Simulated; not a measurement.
# ReCl6Cs2, r2SCAN with spin-orbit coupling: a self-consistent calculation at fixed positions

Program: an electronic-structure code (development build), plane waves with its own PAW datasets. The cell is a known structure type with other elements put in, at an estimated volume. It was generated, and needn't be a real material.

## Input

Lengths are in Å, energies in eV and positions fractional. Keys for the starting density, mixing and convergence are left out.

```yaml
crystal:
  lattice:
    - [0.0, 5.065518, 5.065518]
    - [5.065518, 0.0, 5.065518]
    - [5.065518, 5.065518, 0.0]
  atoms:
    - { symbol: Re, position: [0.0, 0.0, 0.0] }
    - { symbol: Cl, position: [0.765, 0.235, 0.235] }
    - { symbol: Cl, position: [0.235, 0.765, 0.235] }
    - { symbol: Cl, position: [0.235, 0.765, 0.765] }
    - { symbol: Cl, position: [0.765, 0.235, 0.765] }
    - { symbol: Cl, position: [0.235, 0.235, 0.765] }
    - { symbol: Cl, position: [0.765, 0.765, 0.235] }
    - { symbol: Cs, position: [0.25, 0.25, 0.25] }
    - { symbol: Cs, position: [0.75, 0.75, 0.75] }
kpoints:
  mp_grid: { grid: [3, 3, 3], shift: [0.0, 0.0, 0.0] }
magnetization:
  noncollinear: true
  spin_orbit: true
scf:
  occupations: { method: gaussian, width: 0.0203 }
hamiltonian:
  pseudopotentials: { kind: paw_fr }
  xc: r2scan
basis:
  ecutwfc: 500
```

## Result

- Free energy: -28715.1414 eV per cell, -3190.5713 eV per atom (its zero depends on the PAW datasets)
- Energy extrapolated to zero smearing: -28715.1388 eV per cell
- Valence electrons: 75
- k-points at the start of the run: 4
- Spin: spinor wavefunctions, with every site's spin moment under 0.01 μB

Electrons near each atom are the smooth valence density's integral over a sphere (radii in Å: Re 1.40, Cl 1.28, Cs 1.40). The spheres may overlap, only waves up to 11 Å⁻¹ are summed, and the values aren't ionic charges.

| Atom | Electrons |
|---|---|
| Re 1 | 13.53 |
| Cl 2 | 6.26 |
| Cl 3 | 6.26 |
| Cl 4 | 6.26 |
| Cl 5 | 6.26 |
| Cl 6 | 6.26 |
| Cl 7 | 6.26 |
| Cs 8 | 6.69 |
| Cs 9 | 6.69 |

Long-wave Fourier components of the smooth valence density, as its integral over the cell times exp(-iG·r), in electrons:

| h k l | d, Å | Re | Im |
|---|---|---|---|
| 0 0 1 | 5.849 | 15.7 | 0.00 |
| 0 1 0 | 5.849 | 15.7 | 0.00 |
| 1 0 0 | 5.849 | 15.7 | 0.00 |
| 1 1 1 | 5.849 | 15.7 | 0.00 |
| 0 1 1 | 5.066 | 11.2 | 0.00 |
| 1 0 1 | 5.066 | 11.2 | 0.00 |
| 1 1 0 | 5.066 | 11.2 | 0.00 |
| 0 1 -1 | 3.582 | 9.16 | 0.00 |
| 1 0 -1 | 3.582 | 9.16 | 0.00 |
| 1 1 2 | 3.582 | 9.16 | 0.00 |
| 1 2 1 | 3.582 | 9.16 | 0.00 |
| 1 -1 0 | 3.582 | 9.16 | 0.00 |
| 2 1 1 | 3.582 | 9.16 | 0.00 |
| 0 1 2 | 3.055 | 7.58 | 0.00 |

A later search on this cell and these settings reached a state 126 meV per atom lower, so the state above isn't the ground state.
